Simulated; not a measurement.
# Na4Au2As2, RPBE with spin-orbit coupling: a self-consistent calculation at fixed positions

Program: an electronic-structure code (development build), plane waves with its own PAW datasets. The cell is a known structure type with other elements put in, at an estimated volume. It was generated, and needn't be a real material.

## Input

Lengths are in Å, energies in eV and positions fractional. Keys for the starting density, mixing and convergence are left out.

```yaml
crystal:
  lattice:
    - [4.349382, 3.641803, 0.0]
    - [4.349382, -3.641803, 0.0]
    - [0.0, 0.0, -5.531978]
  atoms:
    - { symbol: Na, position: [0.683, 0.963, 0.722] }
    - { symbol: Na, position: [0.317, 0.037, 0.222] }
    - { symbol: Na, position: [0.963, 0.683, 0.278] }
    - { symbol: Na, position: [0.037, 0.317, 0.778] }
    - { symbol: Au, position: [0.5052, 0.5052, 0.0] }
    - { symbol: Au, position: [0.4948, 0.4948, 0.5] }
    - { symbol: As, position: [0.2158, 0.7842, 0.75] }
    - { symbol: As, position: [0.7842, 0.2158, 0.25] }
kpoints:
  mp_grid: { grid: [3, 3, 3], shift: [0.0, 0.0, 0.0] }
magnetization:
  noncollinear: true
  spin_orbit: true
scf:
  occupations: { method: fermi_dirac }
hamiltonian:
  pseudopotentials: { kind: paw_fr }
  xc: rpbe
basis:
  ecutwfc: 420
```

## Result

- Free energy: -42086.1091 eV per cell, -5260.7636 eV per atom (its zero depends on the PAW datasets)
- Energy extrapolated to zero smearing: -42086.0933 eV per cell
- Valence electrons: 104
- k-points at the start of the run: 8
- Spin: spinor wavefunctions, with every site's spin moment under 0.01 μB

Electrons near each atom are the smooth valence density's integral over a sphere (radii in Å: Na 1.40, Au 1.40, As 1.40). The spheres may overlap, only waves up to 11 Å⁻¹ are summed, and the values aren't ionic charges.

| Atom | Electrons |
|---|---|
| Na 1 | 8.28 |
| Na 2 | 8.28 |
| Na 3 | 8.28 |
| Na 4 | 8.28 |
| Au 5 | 17.97 |
| Au 6 | 17.97 |
| As 7 | 14.20 |
| As 8 | 14.20 |

Long-wave Fourier components of the smooth valence density, as the integral over the cell of the density times exp(-iG·r), in electrons:

| h k l | d, Å | Re | Im |
|---|---|---|---|
| 0 1 0 | 5.585 | -18.1 | 0.00 |
| 1 0 0 | 5.585 | -18.1 | 0.00 |
| 1 1 0 | 4.349 | 36.0 | 0.00 |
| 0 1 1 | 3.930 | -13.2 | -1.98 |
| 0 1 -1 | 3.930 | 13.2 | -1.98 |
| 1 0 1 | 3.930 | 13.2 | -1.98 |
| 1 0 -1 | 3.930 | -13.2 | -1.98 |
| 1 -1 0 | 3.642 | 1.05 | 0.00 |
| 1 1 1 | 3.419 | 0.00 | -5.57 |
| 1 1 -1 | 3.419 | 0.00 | -5.57 |
| 1 -1 1 | 3.042 | -17.2 | 0.00 |
| 1 -1 -1 | 3.042 | 17.2 | 0.00 |
| 0 2 0 | 2.792 | 7.43 | 0.00 |
| 2 0 0 | 2.792 | 7.43 | 0.00 |

This state isn't known to be the ground state.
